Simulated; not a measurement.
# Cr2F4, a composed functional: a self-consistent calculation at fixed positions

Program: an electronic-structure code (development build), plane waves with its own PAW datasets. The cell is a known structure type with other elements put in, at an estimated volume. It was generated, and needn't be a real material. It carries a charge of +2 e.

## Input

Lengths are in Å, energies in eV and positions fractional. Keys for the starting density, mixing and convergence are left out.

```yaml
crystal:
  lattice:
    - [4.508218, 0.0, 0.0]
    - [0.0, 4.508218, 0.0]
    - [0.0, 0.0, 2.976224]
  atoms:
    - { symbol: Cr, position: [0.0, 0.0, 0.0], spin: 3.0 }
    - { symbol: Cr, position: [0.5, 0.5, 0.5], spin: 3.0 }
    - { symbol: F, position: [0.303, 0.303, 0.0], spin: 0.0 }
    - { symbol: F, position: [0.197, 0.803, 0.5], spin: 0.0 }
    - { symbol: F, position: [0.697, 0.697, 0.0], spin: 0.0 }
    - { symbol: F, position: [0.803, 0.197, 0.5], spin: 0.0 }
kpoints:
  mp_grid: { grid: [2, 2, 4], shift: [0, 0, 0] }
magnetization:
  spin_polarized: true
scf:
  occupations: { method: fermi_dirac }
hamiltonian:
  pseudopotentials: { kind: paw }
  xc: { preset: r2scan0, exx: 0.314 }
total_charge: 2
basis:
  ecutwfc: 500
```

## Result

The hybrid ran on the mesh above. Its free energy and density were then corrected to a 4×4×6 mesh, by adding the change that an r2SCAN run showed between the two meshes.

- Free energy: -10026.3833 eV per cell, -1671.0639 eV per atom (its zero depends on the PAW datasets)
- Valence electrons: 54
- k-points at the start of the run: 9
- Spin: collinear
- Total spin moment of the cell: about 6.0 μB

Electrons near each atom are the smooth valence density's integral over a sphere (radii in Å: Cr 1.40, F 0.96). The spheres may overlap, only waves up to 11 Å⁻¹ are summed, and the values aren't ionic charges. The spin moments are the program's own, from other spheres that don't overlap.

| Atom | Electrons | Spin moment, μB |
|---|---|---|
| Cr 1 | 13.55 | 2.49 |
| Cr 2 | 13.55 | 2.49 |
| F 3 | 6.80 | 0.02 |
| F 4 | 6.80 | 0.02 |
| F 5 | 6.80 | 0.02 |
| F 6 | 6.80 | 0.02 |

Long-wave Fourier components of the smooth valence density, as the integral over the cell of the density times exp(-iG·r), in electrons:

| h k l | d, Å | Re | Im |
|---|---|---|---|
| 1 1 0 | 3.188 | 21.1 | 0.00 |
| 1 -1 0 | 3.188 | 21.1 | 0.00 |
| 0 1 1 | 2.484 | 9.57 | 0.00 |
| 0 1 -1 | 2.484 | 9.57 | 0.00 |
| 1 0 1 | 2.484 | 9.57 | 0.00 |
| 1 0 -1 | 2.484 | 9.57 | 0.00 |
| 0 2 0 | 2.254 | 0.69 | 0.00 |
| 2 0 0 | 2.254 | 0.69 | 0.00 |
| 1 1 1 | 2.175 | -15.6 | 0.00 |
| 1 1 -1 | 2.175 | -15.6 | 0.00 |
| 1 -1 1 | 2.175 | 15.6 | 0.00 |
| 1 -1 -1 | 2.175 | 15.6 | 0.00 |
| 1 2 0 | 2.016 | 9.44 | 0.00 |
| 1 -2 0 | 2.016 | -9.44 | 0.00 |

This state isn't known to be the ground state. The atoms' spin moments are those before the correction to the finer mesh. A hybrid can settle in a wrong state on a partly filled d or f shell, so these values are doubtful.
